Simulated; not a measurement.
# Si2LuB2, r2SCAN with spin-orbit coupling: a self-consistent calculation at fixed positions

Program: an electronic-structure code (development build), plane waves with its own PAW datasets. The cell is a known structure type with other elements put in, then strained and with its atoms displaced. It was generated, and needn't be a real material.

## Input

Lengths are in Å, energies in eV and positions fractional. Keys for the starting density, mixing and convergence are left out.

```yaml
crystal:
  lattice:
    - [0.011153, 3.608825, 0.003366]
    - [3.664281, 0.011153, 0.017699]
    - [1.814226, 1.805521, -4.922215]
  atoms:
    - { symbol: Si, position: [0.684722, 0.252095, 0.533508] }
    - { symbol: Si, position: [0.216031, 0.75041, 0.495931] }
    - { symbol: Lu, position: [0.995779, 0.025048, 0.002149] }
    - { symbol: B, position: [0.364347, 0.412852, 0.235041] }
    - { symbol: B, position: [0.652383, 0.69575, 0.731605] }
kpoints:
  mp_grid: { grid: [5, 5, 4], shift: [0.5, 0.0, 0.0] }
magnetization:
  noncollinear: true
  spin_orbit: true
scf:
  occupations: { method: fermi_dirac }
hamiltonian:
  pseudopotentials: { kind: paw_fr }
  xc: r2scan
basis:
  ecutwfc: 500
```

## Result

- Free energy: -16308.6345 eV per cell, -3261.7269 eV per atom (its zero depends on the PAW datasets)
- Energy extrapolated to zero smearing: -16308.6053 eV per cell
- Valence electrons: 39
- k-points at the start of the run: 51
- Spin: spinor wavefunctions, with every site's spin moment under 0.01 μB

Electrons near each atom are the smooth valence density's integral over a sphere (radii in Å: Si 1.40, Lu 1.40, B 1.15). The spheres may overlap, only waves up to 11 Å⁻¹ are summed, and the values aren't ionic charges.

| Atom | Electrons |
|---|---|
| Si 1 | 3.91 |
| Si 2 | 3.91 |
| Lu 3 | 22.93 |
| B 4 | 2.74 |
| B 5 | 3.01 |

Long-wave Fourier components of the smooth valence density, as its integral over the cell times exp(-iG·r), in electrons:

| h k l | d, Å | Re | Im |
|---|---|---|---|
| 0 0 1 | 4.933 | 16.2 | 0.18 |
| 0 1 0 | 3.446 | 16.3 | -2.17 |
| 0 1 1 | 3.424 | 16.0 | -2.55 |
| 1 0 0 | 3.391 | 16.0 | 0.51 |
| 1 0 1 | 3.387 | 15.7 | 0.08 |
| 1 1 1 | 2.579 | 16.2 | -3.21 |
| 1 -1 0 | 2.563 | 16.2 | 3.05 |
| 0 0 2 | 2.466 | 14.0 | -1.07 |
| 0 1 -1 | 2.459 | 16.1 | -2.85 |
| 0 1 2 | 2.436 | 15.6 | -2.86 |
| 1 0 -1 | 2.433 | 16.6 | 0.43 |
| 1 0 2 | 2.429 | 16.2 | 0.18 |
| 1 1 0 | 2.293 | 14.2 | -1.49 |
| 1 -1 1 | 2.280 | 14.4 | 2.57 |

This state isn't known to be the ground state.
